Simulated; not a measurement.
# Pb6Bi6Cl6O12, a composed functional: a self-consistent calculation at fixed positions

Program: an electronic-structure code (development build), plane waves with its own PAW datasets. The cell is a slab in vacuum. It was generated, and needn't be a real material.

## Input

Lengths are in Å, energies in eV and positions fractional. Keys for the starting density, mixing and convergence are left out.

```yaml
crystal:
  lattice:
    - [5.504174, 0.0, 0.0]
    - [-2.395181, -5.949352, 0.0]
    - [0.0, 0.0, 23.898166]
  atoms:
    - { symbol: Pb, position: [0.381733, 0.829094, 0.135289] }
    - { symbol: Pb, position: [0.427498, 0.857278, 0.368988] }
    - { symbol: Pb, position: [0.436285, 0.921111, 0.596934] }
    - { symbol: Pb, position: [0.630719, 0.251026, 0.025213] }
    - { symbol: Pb, position: [0.615829, 0.313258, 0.255484] }
    - { symbol: Pb, position: [0.6545, 0.322174, 0.48668] }
    - { symbol: Bi, position: [0.088347, 0.23876, 0.14301] }
    - { symbol: Bi, position: [0.109928, 0.260912, 0.368366] }
    - { symbol: Bi, position: [0.148579, 0.347802, 0.594576] }
    - { symbol: Bi, position: [0.904931, 0.83419, 0.029316] }
    - { symbol: Bi, position: [0.930302, 0.862214, 0.259031] }
    - { symbol: Bi, position: [0.941391, 0.955453, 0.483977] }
    - { symbol: Cl, position: [0.749736, 0.534174, 0.141048] }
    - { symbol: Cl, position: [0.766861, 0.599682, 0.376507] }
    - { symbol: Cl, position: [0.785877, 0.668804, 0.592181] }
    - { symbol: Cl, position: [0.229337, 0.498006, 0.027322] }
    - { symbol: Cl, position: [0.274411, 0.562486, 0.256671] }
    - { symbol: Cl, position: [0.254729, 0.625597, 0.482486] }
    - { symbol: O, position: [0.756548, 0.048035, 0.196384] }
    - { symbol: O, position: [0.77734, 0.118523, 0.421049] }
    - { symbol: O, position: [0.792978, 0.208923, 0.656963] }
    - { symbol: O, position: [0.266221, 0.014494, 0.080035] }
    - { symbol: O, position: [0.263889, 0.066703, 0.314475] }
    - { symbol: O, position: [0.291782, 0.148586, 0.541859] }
    - { symbol: O, position: [0.265557, 0.040853, 0.196774] }
    - { symbol: O, position: [0.27592, 0.123929, 0.421074] }
    - { symbol: O, position: [0.291278, 0.167883, 0.651624] }
    - { symbol: O, position: [0.761088, 0.019231, 0.083872] }
    - { symbol: O, position: [0.7612, 0.087727, 0.315716] }
    - { symbol: O, position: [0.809034, 0.14343, 0.539555] }
kpoints:
  mp_grid: { grid: [4, 3, 1], shift: [0.0, 0.5, 0.0] }
magnetization:
  spin_polarized: false
scf:
  occupations: { method: fermi_dirac }
  lower_state_search: "off"
hamiltonian:
  pseudopotentials: { kind: paw }
  xc: { exchange: { slater: 0.8, pbe: 0.2 }, correlation: lda }
basis:
  ecutwfc: 420
```

## Result

- Free energy: -156137.8912 eV per cell, -5204.5964 eV per atom (its zero depends on the PAW datasets)
- Energy extrapolated to zero smearing: -156137.7430 eV per cell
- Valence electrons: 288
- k-points at the start of the run: 7
- Spin: not polarised

Electrons near each atom are the smooth valence density's integral over a sphere (radii in Å: Pb 1.40, Bi 1.40, Cl 1.28, O 0.95). The spheres may overlap, only waves up to 11 Å⁻¹ are summed, and the values aren't ionic charges.

| Atom | Electrons |
|---|---|
| Pb 1 | 12.17 |
| Pb 2 | 12.00 |
| Pb 3 | 11.88 |
| Pb 4 | 11.87 |
| Pb 5 | 11.90 |
| Pb 6 | 12.11 |
| Bi 7 | 12.69 |
| Bi 8 | 13.15 |
| Bi 9 | 12.83 |
| Bi 10 | 12.79 |
| Bi 11 | 12.66 |
| Bi 12 | 12.83 |
| Cl 13 | 6.18 |
| Cl 14 | 6.19 |
| Cl 15 | 6.16 |
| Cl 16 | 6.16 |
| Cl 17 | 6.20 |
| Cl 18 | 6.19 |
| O 19 | 5.60 |
| O 20 | 5.72 |
| O 21 | 5.30 |
| O 22 | 5.68 |
| O 23 | 5.67 |
| O 24 | 5.68 |
| O 25 | 5.63 |
| O 26 | 5.73 |
| O 27 | 5.43 |
| O 28 | 5.67 |
| O 29 | 5.64 |
| O 30 | 5.76 |

Long-wave Fourier components of the smooth valence density, as the integral over the cell of the density times exp(-iG·r), in electrons:

| h k l | d, Å | Re | Im |
|---|---|---|---|
| 0 0 1 | 23.898 | -52.4 | -99.0 |
| 0 0 2 | 11.949 | 37.0 | -49.0 |
| 0 0 3 | 7.966 | 8.64 | -0.62 |
| 0 0 4 | 5.974 | -9.36 | -28.1 |
| 0 1 0 | 5.949 | 53.9 | -39.3 |
| 0 1 1 | 5.773 | -10.9 | -1.31 |
| 0 1 -1 | 5.773 | -8.18 | 44.8 |
| 0 1 2 | 5.326 | -3.74 | -13.8 |
| 0 1 -2 | 5.326 | 9.94 | 2.65 |
| 1 0 0 | 5.106 | 8.53 | 0.39 |
| 1 0 1 | 4.993 | 2.15 | 2.24 |
| 1 0 -1 | 4.993 | -2.50 | 11.3 |
| 1 -1 0 | 4.878 | 2.44 | 2.89 |
| 1 -1 1 | 4.780 | -2.94 | -14.8 |

This state isn't known to be the ground state.
